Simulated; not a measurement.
# Li8Cl8, r2SCAN: a self-consistent calculation at fixed positions

Program: an electronic-structure code (development build), plane waves with its own PAW datasets. The cell is disordered. It was generated, and needn't be a real material.

## Input

Lengths are in Å, energies in eV and positions fractional. Keys for the starting density, mixing and convergence are left out.

```yaml
crystal:
  lattice:
    - [7.731661, -0.798366, -0.242382]
    - [1.442068, 6.775224, 0.654944]
    - [1.388614, 1.365258, 6.886888]
  atoms:
    - { symbol: Li, position: [0.200994, 0.911084, 0.054693] }
    - { symbol: Li, position: [0.943061, 0.280637, 0.536443] }
    - { symbol: Li, position: [0.874181, 0.678048, 0.21355] }
    - { symbol: Li, position: [0.595994, 0.512112, 0.553389] }
    - { symbol: Li, position: [0.251365, 0.335613, 0.711382] }
    - { symbol: Li, position: [0.720876, 0.548187, 0.915215] }
    - { symbol: Li, position: [0.663872, 0.230064, 0.303416] }
    - { symbol: Li, position: [0.02961, 0.305398, 0.102347] }
    - { symbol: Cl, position: [0.396462, 0.260065, 0.068929] }
    - { symbol: Cl, position: [0.969584, 0.931043, 0.413973] }
    - { symbol: Cl, position: [0.283727, 0.995238, 0.564349] }
    - { symbol: Cl, position: [0.714218, 0.10521, 0.886134] }
    - { symbol: Cl, position: [0.364319, 0.645898, 0.840887] }
    - { symbol: Cl, position: [0.499788, 0.889248, 0.280369] }
    - { symbol: Cl, position: [0.613928, 0.88877, 0.624307] }
    - { symbol: Cl, position: [0.388574, 0.544651, 0.247419] }
kpoints:
  mp_grid: { grid: [3, 3, 3], shift: [0.5, 0.5, 0.5] }
magnetization:
  spin_polarized: false
scf:
  occupations: { method: fermi_dirac, width: 0.1032 }
  lower_state_search: "off"
hamiltonian:
  pseudopotentials: { kind: paw }
  xc: r2scan
basis:
  ecutwfc: 500
```

## Result

- Free energy: -10319.2967 eV per cell, -644.9560 eV per atom (its zero depends on the PAW datasets)
- Energy extrapolated to zero smearing: -10319.1672 eV per cell
- Valence electrons: 80
- k-points at the start of the run: 14
- Spin: not polarised

Electrons near each atom are the smooth valence density's integral over a sphere (radii in Å: Li 1.40, Cl 1.28). The spheres may overlap, only waves up to 11 Å⁻¹ are summed, and the values aren't ionic charges.

| Atom | Electrons |
|---|---|
| Li 1 | 2.22 |
| Li 2 | 2.33 |
| Li 3 | 2.34 |
| Li 4 | 2.32 |
| Li 5 | 2.26 |
| Li 6 | 2.29 |
| Li 7 | 2.35 |
| Li 8 | 2.35 |
| Cl 9 | 6.15 |
| Cl 10 | 6.16 |
| Cl 11 | 6.15 |
| Cl 12 | 6.13 |
| Cl 13 | 6.17 |
| Cl 14 | 6.17 |
| Cl 15 | 6.20 |
| Cl 16 | 6.19 |

Long-wave Fourier components of the smooth valence density, as its integral over the cell times exp(-iG·r), in electrons:

| h k l | d, Å | Re | Im |
|---|---|---|---|
| 1 0 0 | 7.682 | -18.3 | -3.80 |
| 0 0 1 | 6.742 | -2.16 | -4.26 |
| 0 1 0 | 6.588 | 10.0 | 2.53 |
| 0 1 1 | 5.658 | -10.3 | -5.61 |
| 1 0 1 | 5.390 | -6.44 | -2.86 |
| 1 1 0 | 5.160 | 3.84 | -0.11 |
| 1 1 1 | 4.925 | 4.15 | 7.94 |
| 1 -1 0 | 4.855 | 1.68 | 8.58 |
| 1 0 -1 | 4.796 | -2.12 | -0.71 |
| 1 -1 -1 | 4.258 | 2.22 | 3.32 |
| 0 1 -1 | 4.122 | -9.94 | -7.65 |
| 2 0 0 | 3.841 | -0.18 | 8.09 |
| 1 -1 1 | 3.684 | -6.98 | -2.54 |
| 1 1 -1 | 3.583 | -0.90 | 7.31 |

This state isn't known to be the ground state.
